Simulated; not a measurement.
# NbCrF6, PBEsol +U: a self-consistent calculation at fixed positions

Program: an electronic-structure code (development build), plane waves with its own PAW datasets. The cell is strained, with displaced atoms. It was generated, and needn't be a real material.

## Input

Lengths are in Å, energies in eV and positions fractional. Keys for the starting density, mixing and convergence are left out.

```yaml
crystal:
  lattice:
    - [-0.008302, 5.578183, 0.001785]
    - [5.614154, -0.008302, -0.01385]
    - [2.813492, 2.783578, -4.271276]
  atoms:
    - { symbol: Nb, position: [0.046999, 0.017309, 0.960121], spin: 1, spin_axis: [0.48317, 0.47803, -0.73351] }
    - { symbol: Cr, position: [0.533042, 0.538997, 0.93556], spin: -3, spin_axis: [0.48317, 0.47803, -0.73351] }
    - { symbol: F, position: [0.265561, 0.284547, 0.954359] }
    - { symbol: F, position: [0.283008, 0.751485, 0.996333] }
    - { symbol: F, position: [0.729682, 0.750485, 0.023516] }
    - { symbol: F, position: [0.769791, 0.240223, 0.021672] }
    - { symbol: F, position: [0.247736, 0.188485, 0.558577] }
    - { symbol: F, position: [0.782725, 0.739551, 0.482773] }
kpoints:
  mp_grid: { grid: [4, 4, 4], shift: [0.5, 0.0, 0.0] }
magnetization:
  noncollinear: true
  spin_orbit: false
scf:
  occupations: { method: fermi_dirac, width: 0.0366 }
hamiltonian:
  pseudopotentials: { kind: paw }
  xc: pbesol
  hubbard:
    projectors: all-electron-ortho-atomic
    sites: [{ species: Cr, l: d, u_eff: 1.62 }]
basis:
  ecutwfc: 420
```

## Result

- Free energy: -12649.8762 eV per cell, -1581.2345 eV per atom (its zero depends on the PAW datasets)
- Energy extrapolated to zero smearing: -12649.8754 eV per cell
- Valence electrons: 69
- k-points at the start of the run: 64
- Spin: spinor wavefunctions
- Total spin moment of the cell: about (-1.4, -1.4, 2.2) μB

Electrons near each atom are the smooth valence density's integral over a sphere (radii in Å: Nb 1.40, Cr 1.40, F 0.96). The spheres may overlap, only waves up to 11 Å⁻¹ are summed, and the values aren't ionic charges. The spin moments are the program's own, under a smooth weight round each atom that overlaps its neighbours', so an atom can show some of a neighbour's spin and they needn't add up to the total.

| Atom | Electrons | Spin moment (x, y, z), μB |
|---|---|---|
| Nb 1 | 12.29 | 0.27, 0.27, -0.41 |
| Cr 2 | 13.66 | -1.57, -1.56, 2.39 |
| F 3 | 6.78 | -0.02, -0.02, 0.04 |
| F 4 | 6.79 | -0.08, -0.08, 0.12 |
| F 5 | 6.72 | -0.04, -0.04, 0.06 |
| F 6 | 6.72 | -0.01, -0.01, 0.02 |
| F 7 | 6.82 | 0.00, 0.00, 0.00 |
| F 8 | 6.72 | -0.12, -0.12, 0.18 |

Eigenvalues of the Hubbard occupation matrices (spin and orbital together):

- Cr 2 3d: 0.05 0.05 0.07 0.09 0.13 0.17 0.94 0.97 0.98 0.98

Long-wave Fourier components of the smooth valence density, as its integral over the cell times exp(-iG·r), in electrons:

| h k l | d, Å | Re | Im |
|---|---|---|---|
| 0 1 1 | 4.700 | -0.18 | -0.53 |
| 0 1 0 | 4.679 | -0.76 | 2.51 |
| 1 0 0 | 4.670 | -2.81 | -0.25 |
| 1 0 1 | 4.667 | 1.49 | -3.04 |
| 0 0 1 | 4.265 | 31.3 | 8.19 |
| 1 -1 0 | 3.963 | 30.6 | -1.13 |
| 1 1 1 | 3.951 | 30.9 | -3.86 |
| 1 -1 -1 | 2.909 | 3.91 | -2.03 |
| 1 1 2 | 2.903 | 4.44 | 2.08 |
| 1 -1 1 | 2.897 | 5.26 | 13.5 |
| 1 1 0 | 2.894 | 4.00 | -8.39 |
| 0 2 1 | 2.807 | 4.12 | 4.36 |
| 2 0 1 | 2.789 | 4.50 | -2.50 |
| 0 1 2 | 2.542 | -2.96 | -1.87 |

This state isn't known to be the ground state.
